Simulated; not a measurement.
# DyPb3, a composed functional: a self-consistent calculation at fixed positions

Program: an electronic-structure code (development build), plane waves with its own PAW datasets. The cell matches entry 1524912 of the Crystallography Open Database, at 0.995 times its volume per atom.

## Input

Lengths are in Å, energies in eV and positions fractional. Keys for the starting density, mixing and convergence are left out.

```yaml
crystal:
  lattice:
    - [4.798255, 0.0, 0.0]
    - [0.0, 4.798255, 0.0]
    - [0.0, 0.0, 4.798255]
  atoms:
    - { symbol: Dy, position: [0.0, 0.0, 0.0] }
    - { symbol: Pb, position: [0.0, 0.5, 0.5] }
    - { symbol: Pb, position: [0.5, 0.0, 0.5] }
    - { symbol: Pb, position: [0.5, 0.5, 0.0] }
kpoints:
  mp_grid: { grid: [2, 2, 2], shift: [0, 0, 0] }
magnetization:
  spin_polarized: false
scf:
  occupations: { method: fermi_dirac }
hamiltonian:
  pseudopotentials: { kind: paw }
  xc: { preset: r2scan0, exx: 0.251 }
basis:
  ecutwfc: 500
```

## Result

The hybrid ran on the mesh above. Its free energy and density were then corrected to a 4×4×4 mesh, by adding the change that an r2SCAN run showed between the two meshes.

- Free energy: -46364.5687 eV per cell, -11591.1422 eV per atom (its zero depends on the PAW datasets)
- Valence electrons: 62
- Spin: not polarised

Electrons near each atom are the smooth valence density's integral over a sphere (radii in Å: Dy 1.40, Pb 1.40). The spheres may overlap, only waves up to 11 Å⁻¹ are summed, and the values aren't ionic charges.

| Atom | Electrons |
|---|---|
| Dy 1 | 17.90 |
| Pb 2 | 12.09 |
| Pb 3 | 12.05 |
| Pb 4 | 12.05 |

Long-wave Fourier components of the smooth valence density, as its integral over the cell times exp(-iG·r), in electrons:

| h k l | d, Å | Re | Im |
|---|---|---|---|
| 0 0 1 | 4.798 | 5.53 | 0.00 |
| 0 1 0 | 4.798 | 5.53 | 0.00 |
| 1 0 0 | 4.798 | 5.59 | 0.00 |
| 0 1 1 | 3.393 | 5.22 | 0.00 |
| 0 1 -1 | 3.393 | 5.33 | 0.00 |
| 1 0 1 | 3.393 | 5.24 | 0.00 |
| 1 0 -1 | 3.393 | 5.24 | 0.00 |
| 1 1 0 | 3.393 | 5.24 | 0.00 |
| 1 -1 0 | 3.393 | 5.24 | 0.00 |
| 1 1 1 | 2.770 | 32.5 | 0.00 |
| 1 1 -1 | 2.770 | 32.6 | 0.00 |
| 1 -1 1 | 2.770 | 32.6 | 0.00 |
| 1 -1 -1 | 2.770 | 32.5 | 0.00 |
| 0 0 2 | 2.399 | 27.7 | 0.00 |

A later search on this cell and these settings reached a lower state, so the state above isn't the ground state.
